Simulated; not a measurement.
# BiAgCs2Br6, HSE06: a self-consistent calculation at fixed positions

Program: an electronic-structure code (development build), plane waves with its own PAW datasets. The cell is strained, with displaced atoms. It was generated, and needn't be a real material.

## Input

Lengths are in Å, energies in eV and positions fractional. Keys for the starting density, mixing and convergence are left out.

```yaml
crystal:
  lattice:
    - [0.016889, 5.551626, 5.464203]
    - [5.470859, 0.028207, 5.452885]
    - [5.524113, 5.593561, -0.025047]
  atoms:
    - { symbol: Bi, position: [0.978784, 0.994753, 0.01497] }
    - { symbol: Ag, position: [0.4139, 0.511491, 0.513714] }
    - { symbol: Cs, position: [0.221111, 0.286404, 0.225273] }
    - { symbol: Cs, position: [0.793886, 0.739467, 0.705334] }
    - { symbol: Br, position: [0.19419, 0.735839, 0.288138] }
    - { symbol: Br, position: [0.318414, 0.755447, 0.669285] }
    - { symbol: Br, position: [0.705417, 0.30798, 0.760157] }
    - { symbol: Br, position: [0.744868, 0.260713, 0.299221] }
    - { symbol: Br, position: [0.222637, 0.253931, 0.751527] }
    - { symbol: Br, position: [0.726897, 0.75905, 0.229323] }
kpoints:
  mp_grid: { grid: [2, 2, 2], shift: [0, 0, 0] }
magnetization:
  spin_polarized: false
scf:
  occupations: { method: fermi_dirac }
hamiltonian:
  pseudopotentials: { kind: paw }
  xc: hse06
basis:
  ecutwfc: 420
```

## Result

The hybrid ran on the mesh above. Its free energy and density were then corrected to a 3×3×3 mesh, by adding the change that a PBE run showed between the two meshes.

- Free energy: -48065.8234 eV per cell, -4806.5823 eV per atom (its zero depends on the PAW datasets)
- Valence electrons: 94
- k-points at the start of the run: 8
- Spin: not polarised

Electrons near each atom are the smooth valence density's integral over a sphere (radii in Å: Bi 1.40, Ag 1.40, Cs 1.40, Br 1.40). The spheres may overlap, only waves up to 11 Å⁻¹ are summed, and the values aren't ionic charges.

| Atom | Electrons |
|---|---|
| Bi 1 | 12.58 |
| Ag 2 | 18.27 |
| Cs 3 | 6.69 |
| Cs 4 | 6.70 |
| Br 5 | 6.24 |
| Br 6 | 6.21 |
| Br 7 | 6.09 |
| Br 8 | 6.10 |
| Br 9 | 6.22 |
| Br 10 | 6.13 |

Long-wave Fourier components of the smooth valence density, as its integral over the cell times exp(-iG·r), in electrons:

| h k l | d, Å | Re | Im |
|---|---|---|---|
| 0 0 1 | 6.404 | -10.3 | -0.03 |
| 1 1 1 | 6.365 | -4.33 | -5.14 |
| 1 0 0 | 6.340 | -1.33 | -6.54 |
| 0 1 0 | 6.322 | -9.17 | 2.09 |
| 1 0 1 | 5.558 | 25.2 | 5.19 |
| 0 1 1 | 5.489 | 27.4 | -8.37 |
| 1 1 0 | 5.471 | 24.0 | 8.95 |
| 1 1 2 | 3.930 | 25.4 | 10.3 |
| 0 1 -1 | 3.904 | 24.3 | -1.66 |
| 2 1 1 | 3.894 | 19.3 | 5.73 |
| 1 0 -1 | 3.888 | 22.3 | 13.5 |
| 1 -1 0 | 3.881 | 22.7 | 8.95 |
| 1 2 1 | 3.862 | 23.8 | 5.22 |
| 1 0 2 | 3.359 | -6.78 | -5.40 |

This state isn't known to be the ground state.
